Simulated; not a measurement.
# BiCm, a composed functional: a self-consistent calculation at fixed positions

Program: an electronic-structure code (development build), plane waves with its own PAW datasets. The cell matches entry 1527406 of the Crystallography Open Database, at 0.984 times its volume per atom.

## Input

Lengths are in Å, energies in eV and positions fractional. Keys for the starting density, mixing and convergence are left out.

```yaml
crystal:
  lattice:
    - [0.0, 3.146654, 3.146654]
    - [3.146654, 0.0, 3.146654]
    - [3.146654, 3.146654, 0.0]
  atoms:
    - { symbol: Bi, position: [0.0, 0.0, 0.0] }
    - { symbol: Cm, position: [0.5, 0.5, 0.5] }
kpoints:
  mp_grid: { grid: [5, 5, 5], shift: [0.0, 0.0, 0.0] }
magnetization:
  spin_polarized: false
scf:
  occupations: { method: fermi_dirac }
  lower_state_search: "off"
hamiltonian:
  pseudopotentials: { kind: paw }
  xc: { exchange: slater, correlation: pbe }
basis:
  ecutwfc: 420
```

## Result

- Free energy: -27652.4524 eV per cell, -13826.2262 eV per atom (its zero depends on the PAW datasets)
- Energy extrapolated to zero smearing: -27652.0845 eV per cell
- Valence electrons: 33
- k-points at the start of the run: 10
- Spin: not polarised

Electrons near each atom are the smooth valence density's integral over a sphere (radii in Å: Bi 1.40, Cm 1.40). The spheres may overlap, only waves up to 11 Å⁻¹ are summed, and the values aren't ionic charges.

| Atom | Electrons |
|---|---|
| Bi 1 | 13.02 |
| Cm 2 | 15.43 |

Long-wave Fourier components of the smooth valence density, as its integral over the cell times exp(-iG·r), in electrons:

| h k l | d, Å | Re | Im |
|---|---|---|---|
| 0 0 1 | 3.633 | -1.88 | 0.00 |
| 0 1 0 | 3.633 | -1.88 | 0.00 |
| 1 0 0 | 3.633 | -1.88 | 0.00 |
| 1 1 1 | 3.633 | -1.88 | 0.00 |
| 0 1 1 | 3.147 | 18.3 | 0.00 |
| 1 0 1 | 3.147 | 18.3 | 0.00 |
| 1 1 0 | 3.147 | 18.3 | 0.00 |
| 0 1 -1 | 2.225 | 11.8 | 0.00 |
| 1 0 -1 | 2.225 | 11.8 | 0.00 |
| 1 1 2 | 2.225 | 11.8 | 0.00 |
| 1 2 1 | 2.225 | 11.8 | 0.00 |
| 1 -1 0 | 2.225 | 11.8 | 0.00 |
| 2 1 1 | 2.225 | 11.8 | 0.00 |
| 0 1 2 | 1.897 | -1.12 | 0.00 |

This state isn't known to be the ground state.
